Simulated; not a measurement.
# NdBaMn2O5, PBE +U: a self-consistent calculation at fixed positions

Program: an electronic-structure code (development build), plane waves with its own PAW datasets. The cell is a known structure type with other elements put in, at an estimated volume. It was generated, and needn't be a real material.

## Input

Lengths are in Å, energies in eV and positions fractional. Keys for the starting density, mixing and convergence are left out.

```yaml
crystal:
  lattice:
    - [4.05222618, 0.0, 0.0]
    - [0.0, 4.04731204, 0.0]
    - [0.0, 0.0, 7.81846367]
  atoms:
    - { symbol: Nd, position: [0.0, 0.0, 0.5], spin: 3.0 }
    - { symbol: Ba, position: [0.0, 0.0, 0.0], spin: 0.0 }
    - { symbol: Mn, position: [0.5, 0.5, 0.2578], spin: 4.5 }
    - { symbol: Mn, position: [0.5, 0.5, 0.7422], spin: 4.5 }
    - { symbol: O, position: [0.5, 0.5, 0.0], spin: 0.0 }
    - { symbol: O, position: [0.5, 0.0, 0.3048], spin: 0.0 }
    - { symbol: O, position: [0.5, 0.0, 0.6952], spin: 0.0 }
    - { symbol: O, position: [0.0, 0.5, 0.3047], spin: 0.0 }
    - { symbol: O, position: [0.0, 0.5, 0.6953], spin: 0.0 }
kpoints:
  mp_grid: { grid: [5, 5, 3], shift: [0.5, 0.0, 0.5] }
magnetization:
  spin_polarized: true
scf:
  occupations: { method: fermi_dirac, width: 0.0584 }
hamiltonian:
  pseudopotentials: { kind: paw }
  xc: pbe
  hubbard:
    projectors: all-electron-ortho-atomic
    sites:
      - { species: Mn, l: d, u_eff: 1.95 }
      - { species: Nd, l: f, u_eff: 5.92 }
      - { species: O, l: p, u_eff: 0.0 }
    v: [{ species: [Mn, O], l: [d, p], v: 1.57, r_cut: 2.419 }]
basis:
  ecutwfc: 420
```

## Result

- Free energy: -23923.8157 eV per cell, -2658.2017 eV per atom (its zero depends on the PAW datasets)
- Energy extrapolated to zero smearing: -23923.8121 eV per cell
- Valence electrons: 84
- k-points at the start of the run: 38 (the crystal's symmetry wasn't imposed)
- Spin: collinear
- Total spin moment of the cell: about 3.0 μB

Electrons near each atom are the smooth valence density's integral over a sphere (radii in Å: Nd 1.40, Ba 1.40, Mn 1.40, O 0.95). The spheres may overlap, only waves up to 11 Å⁻¹ are summed, and the values aren't ionic charges. The spin moments are the program's own, from other spheres that don't overlap.

| Atom | Electrons | Spin moment, μB |
|---|---|---|
| Nd 1 | 11.40 | 2.93 |
| Ba 2 | 7.35 | 0.00 |
| Mn 3 | 14.61 | 3.48 |
| Mn 4 | 14.61 | -3.48 |
| O 5 | 5.65 | 0.00 |
| O 6 | 5.65 | 0.03 |
| O 7 | 5.65 | -0.05 |
| O 8 | 5.65 | 0.04 |
| O 9 | 5.65 | -0.06 |

Long-wave Fourier components of the smooth valence density, as the integral over the cell of the density times exp(-iG·r), in electrons:

| h k l | d, Å | Re | Im |
|---|---|---|---|
| 0 0 1 | 7.819 | -7.28 | 0.00 |
| 1 0 0 | 4.052 | -14.9 | 0.00 |
| 0 1 0 | 4.047 | -15.0 | 0.00 |
| 0 0 2 | 3.909 | -20.5 | 0.00 |
| 1 0 1 | 3.598 | -7.29 | 0.00 |
| 1 0 -1 | 3.598 | -7.29 | 0.00 |
| 0 1 1 | 3.594 | -7.30 | 0.00 |
| 0 1 -1 | 3.594 | -7.30 | 0.00 |
| 1 1 0 | 2.864 | 16.1 | 0.00 |
| 1 -1 0 | 2.864 | 16.1 | 0.00 |
| 1 0 2 | 2.813 | 24.4 | 0.00 |
| 1 0 -2 | 2.813 | 24.4 | 0.00 |
| 0 1 2 | 2.812 | 24.4 | 0.00 |
| 0 1 -2 | 2.812 | 24.4 | 0.00 |

This state isn't known to be the ground state. An open f shell has many self-consistent states, and a run often ends in a higher one.
